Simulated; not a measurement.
# PdPtF6, PBE with spin-orbit coupling: a self-consistent calculation at fixed positions

Program: an electronic-structure code (development build), plane waves with its own PAW datasets. The cell matches entry 1538920 of the Crystallography Open Database, at 1.042 times its volume per atom.

## Input

Lengths are in Å, energies in eV and positions fractional. Keys for the starting density, mixing and convergence are left out.

```yaml
crystal:
  lattice:
    - [5.107816, 0.0, 0.0]
    - [-2.553908, 4.423503, 0.0]
    - [0.0, -2.948998, 4.83813]
  atoms:
    - { symbol: Pd, position: [0.0, 0.0, 0.0] }
    - { symbol: Pt, position: [0.5, 0.0, 0.5] }
    - { symbol: F, position: [0.2743, 0.1651, 0.7361] }
    - { symbol: F, position: [0.571, 0.8453, 0.7361] }
    - { symbol: F, position: [0.8908, 0.4618, 0.7361] }
    - { symbol: F, position: [0.7257, 0.8349, 0.2639] }
    - { symbol: F, position: [0.429, 0.1547, 0.2639] }
    - { symbol: F, position: [0.1092, 0.5382, 0.2639] }
kpoints:
  mp_grid: { grid: [4, 5, 4], shift: [0.5, 0.5, 0.0] }
magnetization:
  noncollinear: true
  spin_orbit: true
scf:
  occupations: { method: fermi_dirac }
hamiltonian:
  pseudopotentials: { kind: paw_fr }
  xc: pbe
basis:
  ecutwfc: 420
```

## Result

- Free energy: -24376.1748 eV per cell, -3047.0218 eV per atom (its zero depends on the PAW datasets)
- Energy extrapolated to zero smearing: -24376.0408 eV per cell
- Valence electrons: 78
- k-points at the start of the run: 40
- Spin: spinor wavefunctions, with every site's spin moment under 0.01 μB

Electrons near each atom are the smooth valence density's integral over a sphere (radii in Å: Pd 1.40, Pt 1.40, F 0.96). The spheres may overlap, only waves up to 11 Å⁻¹ are summed, and the values aren't ionic charges.

| Atom | Electrons |
|---|---|
| Pd 1 | 16.84 |
| Pt 2 | 17.51 |
| F 3 | 6.69 |
| F 4 | 6.69 |
| F 5 | 6.69 |
| F 6 | 6.69 |
| F 7 | 6.69 |
| F 8 | 6.69 |

Long-wave Fourier components of the smooth valence density, as its integral over the cell times exp(-iG·r), in electrons:

| h k l | d, Å | Re | Im |
|---|---|---|---|
| 0 0 1 | 4.838 | -2.76 | 0.00 |
| 0 1 -1 | 4.231 | -2.77 | 0.00 |
| 1 0 0 | 4.231 | -2.77 | 0.00 |
| 1 -1 0 | 4.231 | -2.77 | 0.00 |
| 0 1 0 | 3.777 | 26.9 | 0.00 |
| 1 0 -1 | 3.777 | 26.9 | 0.00 |
| 1 -1 1 | 3.777 | 26.9 | 0.00 |
| 0 1 -2 | 2.805 | 20.3 | 0.00 |
| 1 0 1 | 2.805 | 20.3 | 0.00 |
| 1 -1 -1 | 2.805 | 20.3 | 0.00 |
| 1 1 -1 | 2.554 | 4.78 | 0.00 |
| 1 -2 1 | 2.554 | 4.78 | 0.00 |
| 2 -1 0 | 2.554 | 4.78 | 0.00 |
| 0 1 1 | 2.427 | 3.57 | 0.00 |

A later search on this cell and these settings reached a state 44 meV per atom lower, so the state above isn't the ground state.
